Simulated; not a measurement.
# Li8Ga8S16, a composed functional: a self-consistent calculation at fixed positions

Program: an electronic-structure code (development build), plane waves with its own PAW datasets. The cell is strained, with displaced atoms. It was generated, and needn't be a real material.

## Input

Lengths are in Å, energies in eV and positions fractional. Keys for the starting density, mixing and convergence are left out.

```yaml
crystal:
  lattice:
    - [6.406829, -0.181599, 0.110901]
    - [-0.113169, 8.512877, 6.232026]
    - [0.32541, -8.521684, 6.243139]
  atoms:
    - { symbol: Li, position: [0.417422, 0.628554, 0.490698] }
    - { symbol: Li, position: [0.426531, 0.13493, 0.990428] }
    - { symbol: Li, position: [0.588394, 0.236787, 0.378912] }
    - { symbol: Li, position: [0.590809, 0.743365, 0.880575] }
    - { symbol: Li, position: [0.080982, 0.131691, 0.508002] }
    - { symbol: Li, position: [0.080695, 0.637896, 0.991774] }
    - { symbol: Li, position: [0.90886, 0.744424, 0.391362] }
    - { symbol: Li, position: [0.91067, 0.241808, 0.890468] }
    - { symbol: Ga, position: [0.07557, 0.372653, 0.246025] }
    - { symbol: Ga, position: [0.065738, 0.871804, 0.75038] }
    - { symbol: Ga, position: [0.927303, 0.989207, 0.122473] }
    - { symbol: Ga, position: [0.924845, 0.491003, 0.625358] }
    - { symbol: Ga, position: [0.426161, 0.862024, 0.242198] }
    - { symbol: Ga, position: [0.420388, 0.371238, 0.745585] }
    - { symbol: Ga, position: [0.576381, 0.496853, 0.120562] }
    - { symbol: Ga, position: [0.576671, 0.991084, 0.61924] }
    - { symbol: S, position: [0.095859, 0.814424, 0.182778] }
    - { symbol: S, position: [0.09846, 0.327289, 0.685462] }
    - { symbol: S, position: [0.907267, 0.440958, 0.064452] }
    - { symbol: S, position: [0.908737, 0.935357, 0.568437] }
    - { symbol: S, position: [0.402234, 0.323675, 0.182925] }
    - { symbol: S, position: [0.405596, 0.816084, 0.678164] }
    - { symbol: S, position: [0.607923, 0.940372, 0.071323] }
    - { symbol: S, position: [0.589509, 0.437975, 0.570449] }
    - { symbol: S, position: [0.061796, 0.549528, 0.437773] }
    - { symbol: S, position: [0.065504, 0.052255, 0.937674] }
    - { symbol: S, position: [0.931166, 0.193068, 0.306909] }
    - { symbol: S, position: [0.937643, 0.692511, 0.798076] }
    - { symbol: S, position: [0.430572, 0.055138, 0.430573] }
    - { symbol: S, position: [0.429006, 0.550642, 0.939132] }
    - { symbol: S, position: [0.578463, 0.684925, 0.302653] }
    - { symbol: S, position: [0.552823, 0.184152, 0.797383] }
kpoints:
  mp_grid: { grid: [3, 2, 2], shift: [0.0, 0.0, 0.5] }
magnetization:
  spin_polarized: false
scf:
  occupations: { method: methfessel_paxton, width: 0.026 }
  lower_state_search: "off"
hamiltonian:
  pseudopotentials: { kind: paw }
  xc: { exchange: rpbe, correlation: lda }
basis:
  ecutwfc: 420
```

## Result

- Free energy: -47041.4149 eV per cell, -1470.0442 eV per atom (its zero depends on the PAW datasets)
- Energy extrapolated to zero smearing: -47041.4149 eV per cell
- Valence electrons: 224
- k-points at the start of the run: 6
- Spin: not polarised

Electrons near each atom are the smooth valence density's integral over a sphere (radii in Å: Li 1.40, Ga 1.40, S 1.32). The spheres may overlap, only waves up to 11 Å⁻¹ are summed, and the values aren't ionic charges.

| Atom | Electrons |
|---|---|
| Li 1 | 2.82 |
| Li 2 | 2.79 |
| Li 3 | 2.88 |
| Li 4 | 2.77 |
| Li 5 | 2.79 |
| Li 6 | 2.83 |
| Li 7 | 2.85 |
| Li 8 | 2.73 |
| Ga 9 | 12.19 |
| Ga 10 | 12.20 |
| Ga 11 | 12.17 |
| Ga 12 | 12.15 |
| Ga 13 | 12.08 |
| Ga 14 | 12.21 |
| Ga 15 | 12.21 |
| Ga 16 | 12.15 |
| S 17 | 5.44 |
| S 18 | 5.50 |
| S 19 | 5.44 |
| S 20 | 5.47 |
| S 21 | 5.49 |
| S 22 | 5.44 |
| S 23 | 5.49 |
| S 24 | 5.43 |
| S 25 | 5.45 |
| S 26 | 5.45 |
| S 27 | 5.42 |
| S 28 | 5.50 |
| S 29 | 5.40 |
| S 30 | 5.43 |
| S 31 | 5.44 |
| S 32 | 5.44 |

Long-wave Fourier components of the smooth valence density, as the integral over the cell of the density times exp(-iG·r), in electrons:

| h k l | d, Å | Re | Im |
|---|---|---|---|
| 0 1 0 | 10.058 | -1.23 | 1.27 |
| 0 0 1 | 10.058 | 0.29 | 0.30 |
| 0 1 -1 | 8.508 | -0.79 | 0.35 |
| 1 0 0 | 6.397 | 0.92 | 0.66 |
| 0 1 1 | 6.235 | 0.73 | 1.01 |
| 1 0 1 | 5.550 | 1.09 | 0.52 |
| 1 -1 0 | 5.408 | 1.92 | 0.99 |
| 1 1 0 | 5.388 | -1.00 | 1.82 |
| 1 0 -1 | 5.258 | -0.07 | -1.11 |
| 1 -1 1 | 5.251 | 50.0 | -0.54 |
| 0 2 -1 | 5.163 | 1.12 | -0.97 |
| 0 1 -2 | 5.163 | -0.14 | -0.82 |
| 0 2 0 | 5.029 | 33.4 | 41.0 |
| 0 0 2 | 5.029 | -33.7 | -39.8 |

This state isn't known to be the ground state.
